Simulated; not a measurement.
# Sb4Ag2Pr2, PBE: a self-consistent calculation at fixed positions

Program: an electronic-structure code (development build), plane waves with its own PAW datasets. The cell is a known structure type with other elements put in, then strained and with its atoms displaced. It was generated, and needn't be a real material.

## Input

Lengths are in Å, energies in eV and positions fractional. Keys for the starting density, mixing and convergence are left out.

```yaml
crystal:
  lattice:
    - [4.30825, -0.009931, -0.011424]
    - [-0.009931, 4.293472, 0.005099]
    - [-0.028067, 0.012528, 10.582559]
  atoms:
    - { symbol: Sb, position: [0.776098, 0.25936, 0.997265] }
    - { symbol: Sb, position: [0.228467, 0.730645, 0.992267] }
    - { symbol: Ag, position: [0.715697, 0.250318, 0.51381] }
    - { symbol: Ag, position: [0.220926, 0.761548, 0.491702] }
    - { symbol: Sb, position: [0.281648, 0.232833, 0.668354] }
    - { symbol: Sb, position: [0.751883, 0.718128, 0.318043] }
    - { symbol: Pr, position: [0.296308, 0.236235, 0.23006] }
    - { symbol: Pr, position: [0.73782, 0.760614, 0.765084] }
kpoints:
  mp_grid: { grid: [4, 4, 2], shift: [0.0, 0.0, 0.0] }
magnetization:
  spin_polarized: false
scf:
  occupations: { method: fermi_dirac }
  lower_state_search: "off"
hamiltonian:
  pseudopotentials: { kind: paw }
  xc: pbe
basis:
  ecutwfc: 420
```

## Result

- Free energy: -54991.8942 eV per cell, -6873.9868 eV per atom (its zero depends on the PAW datasets)
- Energy extrapolated to zero smearing: -54991.4458 eV per cell
- Valence electrons: 124
- k-points at the start of the run: 20
- Spin: not polarised

Electrons near each atom are the smooth valence density's integral over a sphere (radii in Å: Sb 1.40, Ag 1.40, Pr 1.40). The spheres may overlap, only waves up to 11 Å⁻¹ are summed, and the values aren't ionic charges.

| Atom | Electrons |
|---|---|
| Sb 1 | 13.19 |
| Sb 2 | 13.19 |
| Ag 3 | 18.19 |
| Ag 4 | 18.13 |
| Sb 5 | 13.33 |
| Sb 6 | 13.25 |
| Pr 7 | 10.46 |
| Pr 8 | 10.47 |

Long-wave Fourier components of the smooth valence density, as its integral over the cell times exp(-iG·r), in electrons:

| h k l | d, Å | Re | Im |
|---|---|---|---|
| 0 0 1 | 10.582 | -18.3 | 1.06 |
| 0 0 2 | 5.291 | 23.9 | -1.32 |
| 1 0 0 | 4.308 | -2.30 | 0.41 |
| 0 1 0 | 4.293 | -0.70 | -0.24 |
| 1 0 -1 | 3.998 | 1.93 | 1.30 |
| 1 0 1 | 3.983 | 6.81 | -0.05 |
| 0 1 1 | 3.982 | 2.94 | 3.30 |
| 0 1 -1 | 3.975 | -8.02 | -2.14 |
| 0 0 3 | 3.527 | 7.72 | 5.74 |
| 1 0 -2 | 3.349 | 19.6 | -5.03 |
| 0 1 2 | 3.338 | -23.6 | -3.75 |
| 1 0 2 | 3.332 | -8.20 | 1.04 |
| 0 1 -2 | 3.330 | 21.5 | 1.11 |
| 1 -1 0 | 3.048 | -14.6 | -11.1 |

This state isn't known to be the ground state.
